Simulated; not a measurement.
# ReO6MgSr2, r2SCAN: a self-consistent calculation at fixed positions

Program: an electronic-structure code (development build), plane waves with its own PAW datasets. The cell matches entry 1532707 of the Crystallography Open Database, at 1.049 times its volume per atom.

## Input

Lengths are in Å, energies in eV and positions fractional. Keys for the starting density, mixing and convergence are left out.

```yaml
crystal:
  lattice:
    - [-2.83005494, 2.83005494, 4.02511015]
    - [2.83005494, -2.83005494, 4.02511015]
    - [2.83005494, 2.83005494, -4.02511015]
  atoms:
    - { symbol: Re, position: [0.0, 0.0, 0.0] }
    - { symbol: O, position: [0.2466, 0.2466, 0.4932] }
    - { symbol: O, position: [0.2466, 0.7534, 0.0] }
    - { symbol: O, position: [0.7534, 0.7534, 0.5068] }
    - { symbol: O, position: [0.7534, 0.2466, 0.0] }
    - { symbol: Mg, position: [0.5, 0.5, 0.0] }
    - { symbol: O, position: [0.2471, 0.2471, 0.0] }
    - { symbol: O, position: [0.7529, 0.7529, 0.0] }
    - { symbol: Sr, position: [0.75, 0.25, 0.5] }
    - { symbol: Sr, position: [0.25, 0.75, 0.5] }
kpoints:
  mp_grid: { grid: [4, 4, 5], shift: [0.0, 0.0, 0.0] }
magnetization:
  spin_polarized: false
scf:
  occupations: { method: fermi_dirac }
  lower_state_search: "off"
hamiltonian:
  pseudopotentials: { kind: paw }
  xc: r2scan
basis:
  ecutwfc: 500
```

## Result

- Free energy: -23340.0365 eV per cell, -2334.0037 eV per atom (its zero depends on the PAW datasets)
- Energy extrapolated to zero smearing: -23339.9600 eV per cell
- Valence electrons: 81
- k-points at the start of the run: 27
- Spin: not polarised

Electrons near each atom are the smooth valence density's integral over a sphere (radii in Å: Re 1.40, O 0.95, Mg 1.40, Sr 1.40). The spheres may overlap, only waves up to 11 Å⁻¹ are summed, and the values aren't ionic charges.

| Atom | Electrons |
|---|---|
| Re 1 | 14.15 |
| O 2 | 5.73 |
| O 3 | 5.73 |
| O 4 | 5.73 |
| O 5 | 5.73 |
| Mg 6 | 9.92 |
| O 7 | 5.72 |
| O 8 | 5.72 |
| Sr 9 | 7.98 |
| Sr 10 | 7.98 |

Long-wave Fourier components of the smooth valence density, as the integral over the cell of the density times exp(-iG·r), in electrons:

| h k l | d, Å | Re | Im |
|---|---|---|---|
| 0 1 0 | 4.630 | 3.40 | 0.00 |
| 0 1 -1 | 4.630 | 3.40 | 0.00 |
| 1 0 0 | 4.630 | 3.40 | 0.00 |
| 1 0 -1 | 4.630 | 3.40 | 0.00 |
| 1 1 -1 | 4.025 | 16.2 | 0.00 |
| 0 0 1 | 4.002 | 16.2 | 0.00 |
| 1 -1 0 | 4.002 | 16.2 | 0.00 |
| 0 2 -1 | 2.838 | 14.3 | 0.00 |
| 1 1 0 | 2.838 | 14.3 | 0.00 |
| 1 1 -2 | 2.838 | 14.3 | 0.00 |
| 2 0 -1 | 2.838 | 14.3 | 0.00 |
| 1 -1 1 | 2.830 | 14.3 | 0.00 |
| 1 -1 -1 | 2.830 | 14.3 | 0.00 |
| 1 2 -2 | 2.425 | -0.35 | 0.00 |

This state isn't known to be the ground state.
